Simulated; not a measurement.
# Ni2Mn4O8, r2SCAN: a self-consistent calculation at fixed positions

Program: an electronic-structure code (development build), plane waves with its own PAW datasets. The cell is a known structure type with other elements put in, at an estimated volume. It was generated, and needn't be a real material.

## Input

Lengths are in Å, energies in eV and positions fractional. Keys for the starting density, mixing and convergence are left out.

```yaml
crystal:
  lattice:
    - [0.0, 3.9094135, 3.9094135]
    - [3.9094135, 0.0, 3.9094135]
    - [3.9094135, 3.9094135, 0.0]
  atoms:
    - { symbol: Ni, position: [0.125, 0.125, 0.125] }
    - { symbol: Ni, position: [0.875, 0.875, 0.875] }
    - { symbol: Mn, position: [0.5, 0.5, 0.5] }
    - { symbol: Mn, position: [0.0, 0.5, 0.5] }
    - { symbol: Mn, position: [0.5, 0.5, 0.0] }
    - { symbol: Mn, position: [0.5, 0.0, 0.5] }
    - { symbol: O, position: [0.2637, 0.2637, 0.2637] }
    - { symbol: O, position: [0.2911, 0.7363, 0.7363] }
    - { symbol: O, position: [0.2637, 0.2637, 0.7089] }
    - { symbol: O, position: [0.7363, 0.2911, 0.7363] }
    - { symbol: O, position: [0.7089, 0.2637, 0.2637] }
    - { symbol: O, position: [0.7363, 0.7363, 0.7363] }
    - { symbol: O, position: [0.2637, 0.7089, 0.2637] }
    - { symbol: O, position: [0.7363, 0.7363, 0.2911] }
kpoints:
  mp_grid: { grid: [4, 4, 4], shift: [0.0, 0.0, 0.0] }
magnetization:
  spin_polarized: false
scf:
  occupations: { method: gaussian, width: 0.0691 }
  lower_state_search: "off"
hamiltonian:
  pseudopotentials: { kind: paw }
  xc: r2scan
basis:
  ecutwfc: 500
```

## Result

- Free energy: -31850.3005 eV per cell, -2275.0215 eV per atom (its zero depends on the PAW datasets)
- Energy extrapolated to zero smearing: -31850.2699 eV per cell
- Valence electrons: 144
- k-points at the start of the run: 8
- Spin: not polarised

Electrons near each atom are the smooth valence density's integral over a sphere (radii in Å: Ni 1.38, Mn 1.40, O 0.95). The spheres may overlap, only waves up to 11 Å⁻¹ are summed, and the values aren't ionic charges.

| Atom | Electrons |
|---|---|
| Ni 1 | 18.41 |
| Ni 2 | 18.41 |
| Mn 3 | 16.72 |
| Mn 4 | 16.72 |
| Mn 5 | 16.72 |
| Mn 6 | 16.72 |
| O 7 | 5.91 |
| O 8 | 5.91 |
| O 9 | 5.91 |
| O 10 | 5.91 |
| O 11 | 5.91 |
| O 12 | 5.91 |
| O 13 | 5.91 |
| O 14 | 5.91 |

Long-wave Fourier components of the smooth valence density, as its integral over the cell times exp(-iG·r), in electrons:

| h k l | d, Å | Re | Im |
|---|---|---|---|
| 0 1 0 | 4.514 | -8.18 | 0.00 |
| 1 0 0 | 4.514 | -8.18 | 0.00 |
| 1 1 1 | 4.514 | 8.18 | 0.00 |
| 0 0 1 | 4.514 | -8.18 | 0.00 |
| 1 1 2 | 2.764 | -27.0 | 0.00 |
| 1 2 1 | 2.764 | -27.0 | 0.00 |
| 1 -1 0 | 2.764 | 27.0 | 0.00 |
| 2 1 1 | 2.764 | -27.0 | 0.00 |
| 0 1 -1 | 2.764 | 27.0 | 0.00 |
| 1 0 -1 | 2.764 | 27.0 | 0.00 |
| 0 2 1 | 2.357 | -33.0 | 0.00 |
| 1 2 2 | 2.357 | -33.0 | 0.00 |
| 2 0 1 | 2.357 | -33.0 | 0.00 |
| 2 1 2 | 2.357 | -33.0 | 0.00 |

This state isn't known to be the ground state.
